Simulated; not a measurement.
# Sn2H8, a composed functional: a self-consistent calculation at fixed positions

Program: an electronic-structure code (development build), plane waves with its own PAW datasets. The cell matches entry 2104156 of the Crystallography Open Database, at 1.048 times its volume per atom.

## Input

Lengths are in Å, energies in eV and positions fractional. Keys for the starting density, mixing and convergence are left out.

```yaml
crystal:
  lattice:
    - [0.0, 4.619385, 0.0]
    - [4.507361, -2.309693, 0.0]
    - [-0.155614, 2.309693, -7.758476]
  atoms:
    - { symbol: Sn, position: [0.9258, 0.75, 0.75] }
    - { symbol: Sn, position: [0.0742, 0.25, 0.25] }
    - { symbol: H, position: [0.9698, 0.4509, 0.8035] }
    - { symbol: H, position: [0.3224, 0.0491, 0.6965] }
    - { symbol: H, position: [0.0302, 0.5491, 0.1965] }
    - { symbol: H, position: [0.6776, 0.9509, 0.3035] }
    - { symbol: H, position: [0.7493, 0.6467, 0.5765] }
    - { symbol: H, position: [0.6791, 0.8533, 0.9235] }
    - { symbol: H, position: [0.2507, 0.3533, 0.4235] }
    - { symbol: H, position: [0.3209, 0.1467, 0.0765] }
kpoints:
  mp_grid: { grid: [5, 4, 3], shift: [0.0, 0.0, 0.5] }
magnetization:
  spin_polarized: false
scf:
  occupations: { method: fermi_dirac }
  lower_state_search: "off"
hamiltonian:
  pseudopotentials: { kind: paw }
  xc: { exchange: { pbe: 0.25, rpbe: 0.75 }, correlation: lyp }
basis:
  ecutwfc: 420
```

## Result

- Free energy: -12178.9560 eV per cell, -1217.8956 eV per atom (its zero depends on the PAW datasets)
- Energy extrapolated to zero smearing: -12178.9560 eV per cell
- Valence electrons: 36
- k-points at the start of the run: 31
- Spin: not polarised

Electrons near each atom are the smooth valence density's integral over a sphere (radii in Å: Sn 1.40, H 0.66). The spheres may overlap, only waves up to 11 Å⁻¹ are summed, and the values aren't ionic charges.

| Atom | Electrons |
|---|---|
| Sn 1 | 12.52 |
| Sn 2 | 12.52 |
| H 3 | 0.66 |
| H 4 | 0.66 |
| H 5 | 0.66 |
| H 6 | 0.66 |
| H 7 | 0.67 |
| H 8 | 0.67 |
| H 9 | 0.67 |
| H 10 | 0.67 |

Long-wave Fourier components of the smooth valence density, as its integral over the cell times exp(-iG·r), in electrons:

| h k l | d, Å | Re | Im |
|---|---|---|---|
| 1 0 0 | 3.983 | 17.9 | 0.00 |
| 1 -1 1 | 3.983 | 17.9 | 0.00 |
| 1 -1 0 | 3.965 | 9.07 | 0.00 |
| 1 0 1 | 3.965 | -9.07 | 0.00 |
| 0 1 -1 | 3.931 | 20.7 | 0.00 |
| 0 0 2 | 3.879 | -20.2 | 0.00 |
| 0 1 1 | 3.863 | -19.1 | 0.00 |
| 1 -1 2 | 3.233 | -8.21 | 0.00 |
| 1 0 -1 | 3.233 | 8.21 | 0.00 |
| 1 0 2 | 3.204 | -17.3 | 0.00 |
| 1 -1 -1 | 3.204 | -17.3 | 0.00 |
| 1 1 0 | 2.493 | -10.4 | 0.00 |
| 1 -2 1 | 2.493 | 10.4 | 0.00 |
| 1 -1 3 | 2.488 | -12.3 | 0.00 |

This state isn't known to be the ground state.
